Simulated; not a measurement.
# O8Sb4Co2, r2SCAN: a self-consistent calculation at fixed positions

Program: an electronic-structure code (development build), plane waves with its own PAW datasets. The cell is a known structure type with other elements put in, at an estimated volume. It was generated, and needn't be a real material.

## Input

Lengths are in Å, energies in eV and positions fractional. Keys for the starting density, mixing and convergence are left out.

```yaml
crystal:
  lattice:
    - [5.660542, 3.381204, 0.0]
    - [5.660542, -3.381204, 0.0]
    - [1.702613, 0.0, -5.148231]
  atoms:
    - { symbol: O, position: [0.49453, 0.79275, 0.0195] }
    - { symbol: O, position: [0.20725, 0.50547, 0.4805] }
    - { symbol: O, position: [0.50547, 0.20725, 0.9805] }
    - { symbol: O, position: [0.79275, 0.49453, 0.5195] }
    - { symbol: Sb, position: [0.92276, 0.70736, 0.3717] }
    - { symbol: Sb, position: [0.29264, 0.07724, 0.1283] }
    - { symbol: Sb, position: [0.07724, 0.29264, 0.6283] }
    - { symbol: Sb, position: [0.70736, 0.92276, 0.8717] }
    - { symbol: Co, position: [0.34699, 0.65301, 0.75] }
    - { symbol: Co, position: [0.65301, 0.34699, 0.25] }
    - { symbol: O, position: [0.95441, 0.77231, 0.0287] }
    - { symbol: O, position: [0.22769, 0.04559, 0.4713] }
    - { symbol: O, position: [0.04559, 0.22769, 0.9713] }
    - { symbol: O, position: [0.77231, 0.95441, 0.5287] }
kpoints:
  mp_grid: { grid: [3, 3, 4], shift: [0.5, 0.5, 0.5] }
magnetization:
  spin_polarized: false
scf:
  occupations: { method: fermi_dirac }
  lower_state_search: "off"
hamiltonian:
  pseudopotentials: { kind: paw }
  xc: r2scan
basis:
  ecutwfc: 500
```

## Result

- Free energy: -40776.1231 eV per cell, -2912.5802 eV per atom (its zero depends on the PAW datasets)
- Energy extrapolated to zero smearing: -40775.8920 eV per cell
- Valence electrons: 142
- k-points at the start of the run: 12
- Spin: not polarised

Electrons near each atom are the smooth valence density's integral over a sphere (radii in Å: O 0.95, Sb 1.40, Co 1.39). The spheres may overlap, only waves up to 11 Å⁻¹ are summed, and the values aren't ionic charges.

| Atom | Electrons |
|---|---|
| O 1 | 5.89 |
| O 2 | 5.89 |
| O 3 | 5.89 |
| O 4 | 5.89 |
| Sb 5 | 14.96 |
| Sb 6 | 14.96 |
| Sb 7 | 14.96 |
| Sb 8 | 14.96 |
| Co 9 | 15.92 |
| Co 10 | 15.92 |
| O 11 | 6.04 |
| O 12 | 6.04 |
| O 13 | 6.04 |
| O 14 | 6.04 |

Long-wave Fourier components of the smooth valence density, as its integral over the cell times exp(-iG·r), in electrons:

| h k l | d, Å | Re | Im |
|---|---|---|---|
| 0 1 0 | 5.724 | 1.67 | 0.00 |
| 1 0 0 | 5.724 | 1.67 | 0.00 |
| 1 1 0 | 5.374 | -10.9 | 0.00 |
| 0 1 1 | 4.192 | 8.74 | 0.00 |
| 1 0 1 | 4.192 | -8.74 | 0.00 |
| 0 1 -1 | 3.544 | 32.9 | 0.00 |
| 1 0 -1 | 3.544 | -32.9 | 0.00 |
| 1 -1 0 | 3.381 | 1.24 | 0.00 |
| 1 2 0 | 3.166 | -44.9 | 0.00 |
| 2 1 0 | 3.166 | -44.9 | 0.00 |
| 1 2 1 | 3.109 | -44.0 | 0.00 |
| 2 1 1 | 3.109 | 44.0 | 0.00 |
| 0 2 0 | 2.862 | -13.3 | 0.00 |
| 2 0 0 | 2.862 | -13.3 | 0.00 |

This state isn't known to be the ground state.
